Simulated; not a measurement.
# Rb4Ga4H8, PBE: a self-consistent calculation at fixed positions

Program: an electronic-structure code (development build), plane waves with its own PAW datasets. The cell is strained, with displaced atoms. It was generated, and needn't be a real material.

## Input

Lengths are in Å, energies in eV and positions fractional. Keys for the starting density, mixing and convergence are left out.

```yaml
crystal:
  lattice:
    - [7.160315, 0.018154, -0.107757]
    - [0.010921, 4.4377, -0.017423]
    - [-0.138016, -0.037096, 9.447941]
  atoms:
    - { symbol: Rb, position: [0.40361, 0.26892, 0.164762] }
    - { symbol: Rb, position: [0.116356, 0.737412, 0.661301] }
    - { symbol: Rb, position: [0.874309, 0.249339, 0.337493] }
    - { symbol: Rb, position: [0.61689, 0.7595, 0.814025] }
    - { symbol: Ga, position: [0.430439, 0.259994, 0.532151] }
    - { symbol: Ga, position: [0.074581, 0.743982, 0.041198] }
    - { symbol: Ga, position: [0.952338, 0.269653, 0.945086] }
    - { symbol: Ga, position: [0.565898, 0.745934, 0.464896] }
    - { symbol: H, position: [0.226304, 0.325796, 0.477417] }
    - { symbol: H, position: [0.281781, 0.717922, 0.992954] }
    - { symbol: H, position: [0.706565, 0.237461, 0.024215] }
    - { symbol: H, position: [0.769766, 0.71213, 0.530571] }
    - { symbol: H, position: [0.111795, 0.748318, 0.212045] }
    - { symbol: H, position: [0.411852, 0.248079, 0.729277] }
    - { symbol: H, position: [0.588911, 0.738927, 0.296663] }
    - { symbol: H, position: [0.899789, 0.214587, 0.795969] }
kpoints:
  mp_grid: { grid: [3, 4, 2], shift: [0.5, 0.5, 0.0] }
magnetization:
  spin_polarized: false
scf:
  occupations: { method: fermi_dirac }
  lower_state_search: "off"
hamiltonian:
  pseudopotentials: { kind: paw }
  xc: pbe
basis:
  ecutwfc: 420
```

## Result

- Free energy: -28330.7084 eV per cell, -1770.6693 eV per atom (its zero depends on the PAW datasets)
- Energy extrapolated to zero smearing: -28330.7084 eV per cell
- Valence electrons: 96
- k-points at the start of the run: 12
- Spin: not polarised

Electrons near each atom are the smooth valence density's integral over a sphere (radii in Å: Rb 1.40, Ga 1.40, H 0.66). The spheres may overlap, only waves up to 11 Å⁻¹ are summed, and the values aren't ionic charges.

| Atom | Electrons |
|---|---|
| Rb 1 | 7.48 |
| Rb 2 | 7.48 |
| Rb 3 | 7.47 |
| Rb 4 | 7.48 |
| Ga 5 | 12.29 |
| Ga 6 | 12.40 |
| Ga 7 | 12.32 |
| Ga 8 | 12.45 |
| H 9 | 0.70 |
| H 10 | 0.70 |
| H 11 | 0.62 |
| H 12 | 0.70 |
| H 13 | 0.67 |
| H 14 | 0.62 |
| H 15 | 0.68 |
| H 16 | 0.74 |

Long-wave Fourier components of the smooth valence density, as its integral over the cell times exp(-iG·r), in electrons:

| h k l | d, Å | Re | Im |
|---|---|---|---|
| 0 0 1 | 9.445 | -1.59 | 1.22 |
| 1 0 0 | 7.158 | -0.95 | -1.11 |
| 1 0 -1 | 5.788 | 31.4 | -3.67 |
| 1 0 1 | 5.625 | 30.6 | -0.28 |
| 0 0 2 | 4.722 | 25.7 | 0.94 |
| 0 1 0 | 4.438 | -4.08 | 0.18 |
| 0 1 -1 | 4.028 | 5.98 | -0.93 |
| 0 1 1 | 4.004 | -6.10 | -0.26 |
| 1 0 -2 | 3.997 | 20.1 | -5.24 |
| 1 0 2 | 3.889 | -20.0 | -1.01 |
| 1 1 0 | 3.780 | -0.46 | 1.32 |
| 1 -1 0 | 3.764 | -0.74 | 1.34 |
| 2 0 0 | 3.579 | 28.1 | -2.59 |
| 1 1 -1 | 3.536 | 8.11 | 2.56 |

This state isn't known to be the ground state.
